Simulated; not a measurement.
# InAg2Ce, r2SCAN +U: a self-consistent calculation at fixed positions

Program: an electronic-structure code (development build), plane waves with its own PAW datasets. The cell is strained, with displaced atoms. It was generated, and needn't be a real material.

## Input

Lengths are in Å, energies in eV and positions fractional. Keys for the starting density, mixing and convergence are left out.

```yaml
crystal:
  lattice:
    - [-0.030741, 3.618833, 3.561972]
    - [3.584189, -0.026168, 3.557399]
    - [3.618125, 3.648195, -0.060104]
  atoms:
    - { symbol: In, position: [0.518764, 0.468543, 0.536841] }
    - { symbol: Ag, position: [0.272031, 0.243954, 0.241274] }
    - { symbol: Ag, position: [0.750015, 0.743526, 0.755637] }
    - { symbol: Ce, position: [0.978683, 0.984089, 0.99] }
kpoints:
  mp_grid: { grid: [4, 4, 4], shift: [0.5, 0.0, 0.5] }
magnetization:
  spin_polarized: true
scf:
  occupations: { method: fermi_dirac }
hamiltonian:
  pseudopotentials: { kind: paw }
  xc: r2scan
  hubbard:
    projectors: all-electron-ortho-atomic
    sites: [{ species: Ce, l: f, u_eff: 6.55 }]
basis:
  ecutwfc: 500
```

## Result

- Free energy: -27410.2842 eV per cell, -6852.5711 eV per atom (its zero depends on the PAW datasets)
- Energy extrapolated to zero smearing: -27410.2623 eV per cell
- Valence electrons: 63
- k-points at the start of the run: 32
- Spin: collinear
- Total spin moment of the cell: about 1.1 μB

Electrons near each atom are the smooth valence density's integral over a sphere (radii in Å: In 1.40, Ag 1.40, Ce 1.40). The spheres may overlap, only waves up to 11 Å⁻¹ are summed, and the values aren't ionic charges. The spin moments are the program's own, from other spheres that don't overlap.

| Atom | Electrons | Spin moment, μB |
|---|---|---|
| In 1 | 11.43 | -0.01 |
| Ag 2 | 18.10 | 0.00 |
| Ag 3 | 18.11 | 0.00 |
| Ce 4 | 9.30 | 1.00 |

Eigenvalues of the Hubbard occupation matrices (spin up; spin down):

- Ce 4 4f: 0.00 0.00 0.00 0.00 0.00 0.00 1.00; 0.00 0.00 0.00 0.00 0.00 0.00 0.00

Long-wave Fourier components of the smooth valence density, as its integral over the cell times exp(-iG·r), in electrons:

| h k l | d, Å | Re | Im |
|---|---|---|---|
| 0 0 1 | 4.225 | -0.97 | 2.67 |
| 1 0 0 | 4.179 | -4.72 | 2.21 |
| 0 1 0 | 4.172 | -2.51 | -1.18 |
| 1 1 1 | 4.132 | -2.07 | 3.45 |
| 1 0 1 | 3.646 | -14.4 | -0.12 |
| 0 1 1 | 3.616 | -13.8 | -0.72 |
| 1 1 0 | 3.589 | -13.9 | 2.92 |
| 0 1 -1 | 2.578 | 31.5 | 3.47 |
| 1 0 -1 | 2.571 | 31.7 | -0.79 |
| 1 1 2 | 2.568 | 31.3 | -1.49 |
| 1 -1 0 | 2.567 | 31.5 | -4.30 |
| 2 1 1 | 2.538 | 30.9 | -2.33 |
| 1 2 1 | 2.525 | 31.1 | 1.92 |
| 1 0 2 | 2.207 | -2.72 | 3.58 |

This state isn't known to be the ground state. An open f shell has many self-consistent states, and a run often ends in a higher one.
